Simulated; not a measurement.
# Al3CrO, HSE06: a self-consistent calculation at fixed positions

Program: an electronic-structure code (development build), plane waves with its own PAW datasets. The cell is a known structure type with other elements put in, at an estimated volume. It was generated, and needn't be a real material.

## Input

Lengths are in Å, energies in eV and positions fractional. Keys for the starting density, mixing and convergence are left out.

```yaml
crystal:
  lattice:
    - [4.01027332, 0.0, 0.0]
    - [0.0, 4.01027332, 0.0]
    - [0.0, 0.0, 4.01027332]
  atoms:
    - { symbol: Al, position: [0.0, 0.5, 0.5] }
    - { symbol: Al, position: [0.5, 0.0, 0.5] }
    - { symbol: Al, position: [0.5, 0.5, 0.0] }
    - { symbol: Cr, position: [0.0, 0.0, 0.0], spin: 3.0 }
    - { symbol: O, position: [0.5, 0.5, 0.5] }
kpoints:
  mp_grid: { grid: [5, 5, 5], shift: [0, 0, 0] }
magnetization:
  spin_polarized: true
scf:
  occupations: { method: fermi_dirac }
hamiltonian:
  pseudopotentials: { kind: paw }
  xc: hse06
basis:
  ecutwfc: 420
```

## Result

- Free energy: -5556.8864 eV per cell, -1111.3773 eV per atom (its zero depends on the PAW datasets)
- Energy extrapolated to zero smearing: -5556.8675 eV per cell
- Valence electrons: 29
- k-points at the start of the run: 10
- Spin: collinear
- Total spin moment of the cell: about 3.0 μB

Electrons near each atom are the smooth valence density's integral over a sphere (radii in Å: Al 1.40, Cr 1.40, O 0.95). The spheres may overlap, only waves up to 11 Å⁻¹ are summed, and the values aren't ionic charges. The spin moments are the program's own, from other spheres that don't overlap.

| Atom | Electrons | Spin moment, μB |
|---|---|---|
| Al 1 | 2.50 | -0.05 |
| Al 2 | 2.50 | -0.05 |
| Al 3 | 2.50 | -0.05 |
| Cr 4 | 13.29 | 3.29 |
| O 5 | 5.94 | -0.07 |

Long-wave Fourier components of the smooth valence density, as its integral over the cell times exp(-iG·r), in electrons:

| h k l | d, Å | Re | Im |
|---|---|---|---|
| 0 0 1 | 4.010 | 4.93 | 0.00 |
| 0 1 0 | 4.010 | 4.93 | 0.00 |
| 1 0 0 | 4.010 | 4.93 | 0.00 |
| 0 1 1 | 2.836 | 12.9 | 0.00 |
| 0 1 -1 | 2.836 | 12.9 | 0.00 |
| 1 0 1 | 2.836 | 12.9 | 0.00 |
| 1 0 -1 | 2.836 | 12.9 | 0.00 |
| 1 1 0 | 2.836 | 12.9 | 0.00 |
| 1 -1 0 | 2.836 | 12.9 | 0.00 |
| 1 1 1 | 2.315 | 3.90 | 0.00 |
| 1 1 -1 | 2.315 | 3.90 | 0.00 |
| 1 -1 1 | 2.315 | 3.90 | 0.00 |
| 1 -1 -1 | 2.315 | 3.90 | 0.00 |
| 0 0 2 | 2.005 | 9.42 | 0.00 |

This state isn't known to be the ground state. A hybrid can settle in a wrong state on a partly filled d or f shell, so these values are doubtful.
